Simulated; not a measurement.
# GdB12, PBE: a self-consistent calculation at fixed positions

Program: an electronic-structure code (development build), plane waves with its own PAW datasets. The cell is disordered. It was generated, and needn't be a real material.

## Input

Lengths are in Å, energies in eV and positions fractional. Keys for the starting density, mixing and convergence are left out.

```yaml
crystal:
  lattice:
    - [5.130987, 0.224524, -0.324089]
    - [0.525239, 4.534104, 0.152433]
    - [-0.169401, 0.212763, 5.223108]
  atoms:
    - { symbol: Gd, position: [0.941146, 0.582888, 0.353371] }
    - { symbol: B, position: [0.593733, 0.08445, 0.242361] }
    - { symbol: B, position: [0.785012, 0.097757, 0.580572] }
    - { symbol: B, position: [0.959679, 0.0941, 0.080436] }
    - { symbol: B, position: [0.561588, 0.445755, 0.019414] }
    - { symbol: B, position: [0.164434, 0.054736, 0.700886] }
    - { symbol: B, position: [0.488205, 0.884387, 0.543932] }
    - { symbol: B, position: [0.206983, 0.361928, 0.959064] }
    - { symbol: B, position: [0.445159, 0.545821, 0.346339] }
    - { symbol: B, position: [0.850319, 0.552644, 0.846007] }
    - { symbol: B, position: [0.30423, 0.872185, 0.043945] }
    - { symbol: B, position: [0.45907, 0.270852, 0.707299] }
    - { symbol: B, position: [0.637135, 0.918532, 0.91622] }
kpoints:
  mp_grid: { grid: [4, 4, 4], shift: [0.0, 0.5, 0.5] }
magnetization:
  spin_polarized: false
scf:
  occupations: { method: fermi_dirac }
  lower_state_search: "off"
hamiltonian:
  pseudopotentials: { kind: paw }
  xc: pbe
basis:
  ecutwfc: 420
```

## Result

- Free energy: -11185.3515 eV per cell, -860.4117 eV per atom (its zero depends on the PAW datasets)
- Energy extrapolated to zero smearing: -11184.9818 eV per cell
- Valence electrons: 54
- k-points at the start of the run: 32
- Spin: not polarised

Electrons near each atom are the smooth valence density's integral over a sphere (radii in Å: Gd 1.40, B 1.15). The spheres may overlap, only waves up to 11 Å⁻¹ are summed, and the values aren't ionic charges.

| Atom | Electrons |
|---|---|
| Gd 1 | 16.09 |
| B 2 | 2.90 |
| B 3 | 2.79 |
| B 4 | 2.63 |
| B 5 | 3.02 |
| B 6 | 2.79 |
| B 7 | 2.84 |
| B 8 | 2.81 |
| B 9 | 2.74 |
| B 10 | 2.72 |
| B 11 | 2.79 |
| B 12 | 2.95 |
| B 13 | 2.98 |

Long-wave Fourier components of the smooth valence density, as its integral over the cell times exp(-iG·r), in electrons:

| h k l | d, Å | Re | Im |
|---|---|---|---|
| 0 0 1 | 5.188 | -3.66 | -8.16 |
| 1 0 0 | 5.055 | 6.63 | 5.88 |
| 0 1 0 | 4.494 | -7.57 | 3.66 |
| 1 0 -1 | 3.829 | -8.88 | 4.19 |
| 1 1 0 | 3.670 | -11.4 | 1.51 |
| 0 1 1 | 3.551 | 10.4 | 4.87 |
| 1 0 1 | 3.443 | -1.56 | -10.3 |
| 0 1 -1 | 3.261 | -1.16 | -11.9 |
| 1 -1 0 | 3.115 | -6.30 | -6.99 |
| 1 1 -1 | 3.006 | 3.56 | -7.09 |
| 1 1 1 | 2.987 | 7.55 | 3.55 |
| 1 -1 -1 | 2.831 | 8.93 | -1.89 |
| 0 0 2 | 2.594 | -0.78 | 7.89 |
| 1 -1 1 | 2.535 | 0.37 | 8.57 |

This state isn't known to be the ground state.
